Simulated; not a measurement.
# B2O6Ba2Na2, PBEsol: a self-consistent calculation at fixed positions

Program: an electronic-structure code (development build), plane waves with its own PAW datasets. The cell is strained, with displaced atoms. It was generated, and needn't be a real material.

## Input

Lengths are in Å, energies in eV and positions fractional. Keys for the starting density, mixing and convergence are left out.

```yaml
crystal:
  lattice:
    - [4.884826, 2.771244, -0.016191]
    - [4.899236, -2.796018, 0.001191]
    - [0.992322, 0.016571, -6.214049]
  atoms:
    - { symbol: B, position: [0.827751, 0.83382, 0.755544] }
    - { symbol: B, position: [0.168051, 0.171423, 0.244763] }
    - { symbol: O, position: [0.700643, 0.703442, 0.685063] }
    - { symbol: O, position: [0.290169, 0.297409, 0.319578] }
    - { symbol: Ba, position: [0.166331, 0.166837, 0.757644] }
    - { symbol: Ba, position: [0.827034, 0.842006, 0.251647] }
    - { symbol: O, position: [0.693755, 0.109616, 0.788149] }
    - { symbol: O, position: [0.883797, 0.325986, 0.206733] }
    - { symbol: O, position: [0.309019, 0.895285, 0.21225] }
    - { symbol: O, position: [0.112656, 0.678309, 0.797791] }
    - { symbol: Na, position: [0.499631, 0.504944, 0.005315] }
    - { symbol: Na, position: [0.491183, 0.503826, 0.505753] }
kpoints:
  mp_grid: { grid: [4, 4, 3], shift: [0.0, 0.5, 0.5] }
magnetization:
  spin_polarized: false
scf:
  occupations: { method: fermi_dirac }
  lower_state_search: "off"
hamiltonian:
  pseudopotentials: { kind: paw }
  xc: pbesol
basis:
  ecutwfc: 420
```

## Result

- Free energy: -18362.7055 eV per cell, -1530.2255 eV per atom (its zero depends on the PAW datasets)
- Energy extrapolated to zero smearing: -18362.7055 eV per cell
- Valence electrons: 80
- k-points at the start of the run: 24
- Spin: not polarised

Electrons near each atom are the smooth valence density's integral over a sphere (radii in Å: B 1.15, O 0.95, Ba 1.40, Na 1.40). The spheres may overlap, only waves up to 11 Å⁻¹ are summed, and the values aren't ionic charges.

| Atom | Electrons |
|---|---|
| B 1 | 5.17 |
| B 2 | 5.34 |
| O 3 | 5.80 |
| O 4 | 5.83 |
| Ba 5 | 7.37 |
| Ba 6 | 7.37 |
| O 7 | 5.82 |
| O 8 | 5.79 |
| O 9 | 5.82 |
| O 10 | 5.78 |
| Na 11 | 8.39 |
| Na 12 | 8.33 |

Long-wave Fourier components of the smooth valence density, as its integral over the cell times exp(-iG·r), in electrons:

| h k l | d, Å | Re | Im |
|---|---|---|---|
| 0 0 1 | 6.212 | 1.73 | 0.03 |
| 0 1 0 | 4.836 | -6.56 | 0.15 |
| 1 1 0 | 4.830 | 4.09 | -0.27 |
| 1 0 0 | 4.811 | -6.19 | -0.26 |
| 1 1 1 | 4.146 | -2.83 | -0.27 |
| 1 0 1 | 3.970 | -3.12 | 0.22 |
| 0 1 1 | 3.962 | -3.80 | -0.14 |
| 0 1 -1 | 3.686 | 8.01 | 0.21 |
| 1 0 -1 | 3.657 | 8.73 | 0.30 |
| 1 1 -1 | 3.549 | 13.1 | -0.81 |
| 0 0 2 | 3.106 | -18.8 | -0.08 |
| 1 1 2 | 2.825 | 5.81 | -0.76 |
| 1 2 0 | 2.795 | -15.5 | 0.59 |
| 1 -1 0 | 2.784 | 13.9 | 1.10 |

This state isn't known to be the ground state.
